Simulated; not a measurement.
# Cu4H4, PBE: a self-consistent calculation at fixed positions

Program: an electronic-structure code (development build), plane waves with its own PAW datasets. The cell is strained, with displaced atoms. It was generated, and needn't be a real material.

## Input

Lengths are in Å, energies in eV and positions fractional. Keys for the starting density, mixing and convergence are left out.

```yaml
crystal:
  lattice:
    - [4.215441, 2.593437, 0.056949]
    - [-1.314823, 2.436991, 0.01343]
    - [1.485013, 2.559984, 4.652927]
  atoms:
    - { symbol: Cu, position: [0.167973, 0.479888, 0.005227] }
    - { symbol: Cu, position: [0.674967, 0.000354, 0.995108] }
    - { symbol: Cu, position: [0.070929, 0.738774, 0.502867] }
    - { symbol: Cu, position: [0.58929, 0.258179, 0.499537] }
    - { symbol: H, position: [0.475149, 0.793617, 0.381672] }
    - { symbol: H, position: [0.963054, 0.317578, 0.400588] }
    - { symbol: H, position: [0.392173, 0.055575, 0.892488] }
    - { symbol: H, position: [0.893936, 0.545916, 0.88325] }
kpoints:
  mp_grid: { grid: [4, 7, 4], shift: [0.0, 0.5, 0.0] }
magnetization:
  spin_polarized: false
scf:
  occupations: { method: fermi_dirac }
  lower_state_search: "off"
hamiltonian:
  pseudopotentials: { kind: paw }
  xc: pbe
basis:
  ecutwfc: 420
```

## Result

- Free energy: -26562.9371 eV per cell, -3320.3671 eV per atom (its zero depends on the PAW datasets)
- Energy extrapolated to zero smearing: -26562.9350 eV per cell
- Valence electrons: 80
- k-points at the start of the run: 58
- Spin: not polarised

Electrons near each atom are the smooth valence density's integral over a sphere (radii in Å: Cu 1.40, H 0.66). The spheres may overlap, only waves up to 11 Å⁻¹ are summed, and the values aren't ionic charges.

| Atom | Electrons |
|---|---|
| Cu 1 | 18.73 |
| Cu 2 | 18.77 |
| Cu 3 | 18.79 |
| Cu 4 | 18.76 |
| H 5 | 0.73 |
| H 6 | 0.76 |
| H 7 | 0.74 |
| H 8 | 0.75 |

Long-wave Fourier components of the smooth valence density, as the integral over the cell of the density times exp(-iG·r), in electrons:

| h k l | d, Å | Re | Im |
|---|---|---|---|
| 0 0 1 | 4.617 | -0.03 | 0.25 |
| 1 0 1 | 4.397 | -1.12 | -1.49 |
| 1 0 0 | 4.316 | 1.55 | 2.07 |
| 0 1 1 | 2.655 | 1.64 | -0.91 |
| 0 1 0 | 2.642 | -1.67 | -1.78 |
| 1 0 2 | 2.639 | -0.46 | 0.30 |
| 1 0 -1 | 2.586 | 0.34 | -1.09 |
| 1 1 1 | 2.473 | -27.5 | -0.61 |
| 2 0 1 | 2.470 | -29.4 | 0.29 |
| 1 -1 0 | 2.356 | -24.3 | 0.94 |
| 0 0 2 | 2.308 | 50.7 | 1.64 |
| 2 0 2 | 2.199 | -1.91 | -39.7 |
| 1 1 2 | 2.197 | 0.10 | 40.6 |
| 1 1 0 | 2.163 | -2.37 | 40.2 |

This state isn't known to be the ground state.
